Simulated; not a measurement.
# B2Re6, LDA with spin-orbit coupling: a self-consistent calculation at fixed positions

Program: an electronic-structure code (development build), plane waves with its own PAW datasets. The cell is strained, with displaced atoms. It was generated, and needn't be a real material.

## Input

Lengths are in Å, energies in eV and positions fractional. Keys for the starting density, mixing and convergence are left out.

```yaml
crystal:
  lattice:
    - [2.926178, -0.000495, -0.000416]
    - [1.463886, -4.722427, -0.012835]
    - [0.001046, -0.019682, -7.352112]
  atoms:
    - { symbol: B, position: [0.699862, 0.537349, 0.762736] }
    - { symbol: B, position: [0.333112, 0.482133, 0.264054] }
    - { symbol: Re, position: [0.492491, 0.180668, 0.714844], spin: 2, spin_axis: [0.00014, -0.00268, -1.0] }
    - { symbol: Re, position: [0.63617, 0.821307, 0.246627], spin: 2, spin_axis: [0.00014, -0.00268, -1.0] }
    - { symbol: Re, position: [0.174476, 0.705282, 0.956571], spin: 2, spin_axis: [0.00014, -0.00268, -1.0] }
    - { symbol: Re, position: [0.871709, 0.262265, 0.396262], spin: 2, spin_axis: [0.00014, -0.00268, -1.0] }
    - { symbol: Re, position: [0.841335, 0.322726, 0.064332], spin: 2, spin_axis: [0.00014, -0.00268, -1.0] }
    - { symbol: Re, position: [0.151051, 0.720757, 0.559628], spin: 2, spin_axis: [0.00014, -0.00268, -1.0] }
kpoints:
  mp_grid: { grid: [6, 4, 3], shift: [0.5, 0.5, 0.0] }
magnetization:
  noncollinear: true
  spin_orbit: true
scf:
  occupations: { method: gaussian, width: 0.0717 }
hamiltonian:
  pseudopotentials: { kind: paw_fr }
  xc: lda
basis:
  ecutwfc: 420
```

## Result

- Free energy: -64098.4517 eV per cell, -8012.3065 eV per atom (its zero depends on the PAW datasets)
- Energy extrapolated to zero smearing: -64098.4454 eV per cell
- Valence electrons: 96
- k-points at the start of the run: 72
- Spin: spinor wavefunctions, with every site's spin moment under 0.01 μB

Electrons near each atom are the smooth valence density's integral over a sphere (radii in Å: B 1.15, Re 1.40). The spheres may overlap, only waves up to 11 Å⁻¹ are summed, and the values aren't ionic charges.

| Atom | Electrons |
|---|---|
| B 1 | 3.43 |
| B 2 | 3.96 |
| Re 3 | 13.80 |
| Re 4 | 14.12 |
| Re 5 | 14.24 |
| Re 6 | 14.37 |
| Re 7 | 14.32 |
| Re 8 | 13.91 |

Long-wave Fourier components of the smooth valence density, as its integral over the cell times exp(-iG·r), in electrons:

| h k l | d, Å | Re | Im |
|---|---|---|---|
| 0 0 1 | 7.352 | -0.59 | -5.23 |
| 0 1 0 | 4.722 | -5.75 | 0.75 |
| 0 1 1 | 3.983 | -4.03 | 2.78 |
| 0 1 -1 | 3.963 | -6.99 | 1.49 |
| 0 0 2 | 3.676 | 2.78 | -3.30 |
| 0 1 2 | 2.908 | -8.30 | 4.26 |
| 0 1 -2 | 2.893 | -10.4 | 4.68 |
| 1 1 0 | 2.795 | 9.64 | 3.12 |
| 1 0 0 | 2.795 | 3.58 | 4.53 |
| 1 1 1 | 2.615 | -13.9 | -0.90 |
| 1 0 -1 | 2.614 | -12.3 | 5.08 |
| 1 0 1 | 2.611 | 13.1 | -3.06 |
| 1 1 -1 | 2.611 | 14.9 | -5.15 |
| 0 0 3 | 2.451 | 9.94 | -0.10 |

This state isn't known to be the ground state.
